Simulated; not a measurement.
# N8Si4C2, PBE: a self-consistent calculation at fixed positions

Program: an electronic-structure code (development build), plane waves with its own PAW datasets. The cell is disordered. It was generated, and needn't be a real material.

## Input

Lengths are in Å, energies in eV and positions fractional. Keys for the starting density, mixing and convergence are left out.

```yaml
crystal:
  lattice:
    - [6.276202, 0.369232, -0.582793]
    - [-0.776172, 4.686758, 1.655428]
    - [0.588418, -4.273132, 5.115024]
  atoms:
    - { symbol: "N", position: [0.682754, 0.977384, 0.56181] }
    - { symbol: "N", position: [0.861565, 0.985152, 0.174598] }
    - { symbol: "N", position: [0.375009, 0.146517, 0.611344] }
    - { symbol: "N", position: [0.943645, 0.588128, 0.216262] }
    - { symbol: Si, position: [0.562425, 0.445796, 0.367195] }
    - { symbol: Si, position: [0.219273, 0.270065, 0.049918] }
    - { symbol: Si, position: [0.645227, 0.336963, 0.930978] }
    - { symbol: Si, position: [0.418957, 0.847945, 0.146892] }
    - { symbol: C, position: [0.563026, 0.709779, 0.772134] }
    - { symbol: C, position: [0.031748, 0.95311, 0.527297] }
    - { symbol: "N", position: [0.89012, 0.360956, 0.54512] }
    - { symbol: "N", position: [0.891746, 0.957052, 0.835228] }
    - { symbol: "N", position: [0.016961, 0.55443, 0.885649] }
    - { symbol: "N", position: [0.230703, 0.803875, 0.73776] }
kpoints:
  mp_grid: { grid: [3, 4, 3], shift: [0.0, 0.5, 0.0] }
magnetization:
  spin_polarized: false
scf:
  occupations: { method: fermi_dirac }
  lower_state_search: "off"
hamiltonian:
  pseudopotentials: { kind: paw }
  xc: pbe
basis:
  ecutwfc: 420
```

## Result

- Free energy: -6073.2064 eV per cell, -433.8005 eV per atom (its zero depends on the PAW datasets)
- Energy extrapolated to zero smearing: -6073.0568 eV per cell
- Valence electrons: 64
- k-points at the start of the run: 18
- Spin: not polarised

Electrons near each atom are the smooth valence density's integral over a sphere (radii in Å: N 1.02, Si 1.40, C 1.06). The spheres may overlap, only waves up to 11 Å⁻¹ are summed, and the values aren't ionic charges.

| Atom | Electrons |
|---|---|
| N 1 | 4.23 |
| N 2 | 4.14 |
| N 3 | 4.21 |
| N 4 | 4.24 |
| Si 5 | 2.69 |
| Si 6 | 2.73 |
| Si 7 | 2.70 |
| Si 8 | 2.67 |
| C 9 | 3.05 |
| C 10 | 2.90 |
| N 11 | 4.14 |
| N 12 | 4.22 |
| N 13 | 4.20 |
| N 14 | 4.19 |

Long-wave Fourier components of the smooth valence density, as the integral over the cell of the density times exp(-iG·r), in electrons:

| h k l | d, Å | Re | Im |
|---|---|---|---|
| 1 0 0 | 6.245 | 8.00 | 6.45 |
| 0 0 1 | 6.234 | -1.43 | 8.72 |
| 0 1 0 | 4.649 | 5.86 | 3.93 |
| 0 1 -1 | 4.614 | -2.50 | 0.13 |
| 1 0 -1 | 4.580 | 0.06 | 0.28 |
| 1 0 1 | 4.261 | 7.00 | -3.36 |
| 1 -1 0 | 4.021 | -2.78 | -1.44 |
| 1 -1 1 | 3.886 | 1.25 | -1.04 |
| 1 1 -1 | 3.558 | -1.75 | 1.33 |
| 1 1 0 | 3.492 | -1.44 | 3.74 |
| 0 1 1 | 3.210 | -6.52 | 7.72 |
| 0 1 -2 | 3.176 | 3.84 | -2.73 |
| 2 0 0 | 3.122 | 4.81 | 7.66 |
| 0 0 2 | 3.117 | -2.67 | -5.74 |

This state isn't known to be the ground state.
